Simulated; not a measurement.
# In, RPBE: a self-consistent calculation at fixed positions

Program: an electronic-structure code (development build), plane waves with its own PAW datasets. The cell matches entry 1538115 of the Crystallography Open Database, at 0.998 times its volume per atom.

## Input

Lengths are in Å, energies in eV and positions fractional. Keys for the starting density, mixing and convergence are left out.

```yaml
crystal:
  lattice:
    - [-1.60653958, 1.60653958, 2.46452666]
    - [1.60653958, -1.60653958, 2.46452666]
    - [1.60653958, 1.60653958, -2.46452666]
  atoms:
    - { symbol: In, position: [0.0, 0.0, 0.0] }
kpoints:
  mp_grid: { grid: [7, 7, 8], shift: [0.5, 0.5, 0.5] }
magnetization:
  spin_polarized: false
scf:
  occupations: { method: fermi_dirac, width: 0.1341 }
  lower_state_search: "off"
hamiltonian:
  pseudopotentials: { kind: paw }
  xc: rpbe
basis:
  ecutwfc: 420
```

## Result

- Free energy: -5606.2390 eV per cell, -5606.2390 eV per atom (its zero depends on the PAW datasets)
- Energy extrapolated to zero smearing: -5606.2261 eV per cell
- Valence electrons: 13
- k-points at the start of the run: 112
- Spin: not polarised

Electrons near each atom are the smooth valence density's integral over a sphere (radii in Å: In 1.40). The spheres may overlap, only waves up to 11 Å⁻¹ are summed, and the values aren't ionic charges.

| Atom | Electrons |
|---|---|
| In 1 | 11.39 |

Long-wave Fourier components of the smooth valence density, as its integral over the cell times exp(-iG·r), in electrons:

| h k l | d, Å | Re | Im |
|---|---|---|---|
| 0 1 0 | 2.692 | 6.79 | 0.00 |
| 0 1 -1 | 2.692 | 6.79 | 0.00 |
| 1 0 0 | 2.692 | 6.79 | 0.00 |
| 1 0 -1 | 2.692 | 6.79 | 0.00 |
| 1 1 -1 | 2.465 | 6.19 | 0.00 |
| 0 0 1 | 2.272 | 5.61 | 0.00 |
| 1 -1 0 | 2.272 | 5.61 | 0.00 |
| 0 2 -1 | 1.671 | 3.54 | 0.00 |
| 1 1 0 | 1.671 | 3.54 | 0.00 |
| 1 1 -2 | 1.671 | 3.54 | 0.00 |
| 2 0 -1 | 1.671 | 3.54 | 0.00 |
| 1 -1 1 | 1.607 | 3.29 | 0.00 |
| 1 -1 -1 | 1.607 | 3.29 | 0.00 |
| 1 2 -2 | 1.463 | 2.68 | 0.00 |

This state isn't known to be the ground state.
